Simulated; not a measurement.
# AsClK2, a composed functional: a self-consistent calculation at fixed positions

Program: an electronic-structure code (development build), plane waves with its own PAW datasets. The cell is a known structure type with other elements put in, at an estimated volume. It was generated, and needn't be a real material.

## Input

Lengths are in Å, energies in eV and positions fractional. Keys for the starting density, mixing and convergence are left out.

```yaml
crystal:
  lattice:
    - [2.328807, 4.033608, 0.0]
    - [-2.328807, 4.033608, 0.0]
    - [-2.328807, 1.344533, 7.613504]
  atoms:
    - { symbol: As, position: [0.5, 0.0, 0.5] }
    - { symbol: Cl, position: [0.0, 0.0, 0.0] }
    - { symbol: K, position: [0.245, 0.51, 0.735] }
    - { symbol: K, position: [0.755, 0.49, 0.265] }
kpoints:
  mp_grid: { grid: [5, 5, 3], shift: [0.0, 0.5, 0.5] }
magnetization:
  spin_polarized: false
scf:
  occupations: { method: fermi_dirac, width: 0.1114 }
  lower_state_search: "off"
hamiltonian:
  pseudopotentials: { kind: paw }
  xc: { exchange: r2scan, correlation: pbe }
basis:
  ecutwfc: 500
```

## Result

- Free energy: -9035.7031 eV per cell, -2258.9258 eV per atom (its zero depends on the PAW datasets)
- Energy extrapolated to zero smearing: -9035.5768 eV per cell
- Valence electrons: 40
- k-points at the start of the run: 24
- Spin: not polarised

Electrons near each atom are the smooth valence density's integral over a sphere (radii in Å: As 1.40, Cl 1.28, K 1.40). The spheres may overlap, only waves up to 11 Å⁻¹ are summed, and the values aren't ionic charges.

| Atom | Electrons |
|---|---|
| As 1 | 13.75 |
| Cl 2 | 6.22 |
| K 3 | 7.83 |
| K 4 | 7.83 |

Long-wave Fourier components of the smooth valence density, as its integral over the cell times exp(-iG·r), in electrons:

| h k l | d, Å | Re | Im |
|---|---|---|---|
| 0 0 1 | 7.614 | -9.01 | 0.00 |
| 0 1 1 | 3.972 | -6.45 | 0.00 |
| 1 0 0 | 3.972 | -6.44 | 0.00 |
| 1 1 0 | 3.972 | -6.44 | 0.00 |
| 0 0 2 | 3.807 | 4.36 | 0.00 |
| 0 1 0 | 3.803 | 4.18 | 0.00 |
| 1 0 -1 | 3.803 | 4.18 | 0.00 |
| 1 1 1 | 3.803 | 4.18 | 0.00 |
| 1 0 1 | 3.295 | 25.5 | 0.00 |
| 0 1 2 | 3.295 | 25.5 | 0.00 |
| 1 1 -1 | 3.295 | 25.5 | 0.00 |
| 0 1 -1 | 3.024 | -4.86 | 0.00 |
| 1 0 -2 | 3.024 | -4.85 | 0.00 |
| 1 1 2 | 3.024 | -4.85 | 0.00 |

This state isn't known to be the ground state.
